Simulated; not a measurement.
# SiMg2, a composed functional: a self-consistent calculation at fixed positions

Program: an electronic-structure code (development build), plane waves with its own PAW datasets. The cell matches entry 1010412 of the Crystallography Open Database, at 1.030 times its volume per atom.

## Input

Lengths are in Å, energies in eV and positions fractional. Keys for the starting density, mixing and convergence are left out.

```yaml
crystal:
  lattice:
    - [0.0, 3.227631, 3.227631]
    - [3.227631, 0.0, 3.227631]
    - [3.227631, 3.227631, 0.0]
  atoms:
    - { symbol: Si, position: [0.0, 0.0, 0.0] }
    - { symbol: Mg, position: [0.25, 0.25, 0.25] }
    - { symbol: Mg, position: [0.75, 0.75, 0.75] }
kpoints:
  mp_grid: { grid: [3, 3, 3], shift: [0, 0, 0] }
magnetization:
  spin_polarized: false
scf:
  occupations: { method: fermi_dirac }
hamiltonian:
  pseudopotentials: { kind: paw }
  xc:
    exchange: hjs_pbesol
    correlation: pbesol
    exx: { coeff: 0.17, omega: 0.297 }
basis:
  ecutwfc: 420
```

## Result

The hybrid ran on the mesh above. Its free energy and density were then corrected to a 5×5×5 mesh, by adding the change that a PBEsol run showed between the two meshes.

- Free energy: -4454.3411 eV per cell, -1484.7804 eV per atom (its zero depends on the PAW datasets)
- Valence electrons: 24
- k-points at the start of the run: 4
- Spin: not polarised

Electrons near each atom are the smooth valence density's integral over a sphere (radii in Å: Si 1.40, Mg 1.40). The spheres may overlap, only waves up to 11 Å⁻¹ are summed, and the values aren't ionic charges.

| Atom | Electrons |
|---|---|
| Si 1 | 3.30 |
| Mg 2 | 8.88 |
| Mg 3 | 8.88 |

Long-wave Fourier components of the smooth valence density, as its integral over the cell times exp(-iG·r), in electrons:

| h k l | d, Å | Re | Im |
|---|---|---|---|
| 0 0 1 | 3.727 | 1.87 | 0.00 |
| 0 1 0 | 3.727 | 1.87 | 0.00 |
| 1 0 0 | 3.727 | 1.87 | 0.00 |
| 1 1 1 | 3.727 | 1.87 | 0.00 |
| 0 1 1 | 3.228 | -13.2 | 0.00 |
| 1 0 1 | 3.228 | -13.2 | 0.00 |
| 1 1 0 | 3.228 | -13.2 | 0.00 |
| 0 1 -1 | 2.282 | 12.6 | 0.00 |
| 1 0 -1 | 2.282 | 12.6 | 0.00 |
| 1 1 2 | 2.282 | 12.6 | 0.00 |
| 1 -1 0 | 2.282 | 12.6 | 0.00 |
| 1 2 1 | 2.282 | 12.6 | 0.00 |
| 2 1 1 | 2.282 | 12.6 | 0.00 |
| 1 1 -1 | 1.946 | -0.13 | 0.00 |

This state isn't known to be the ground state.
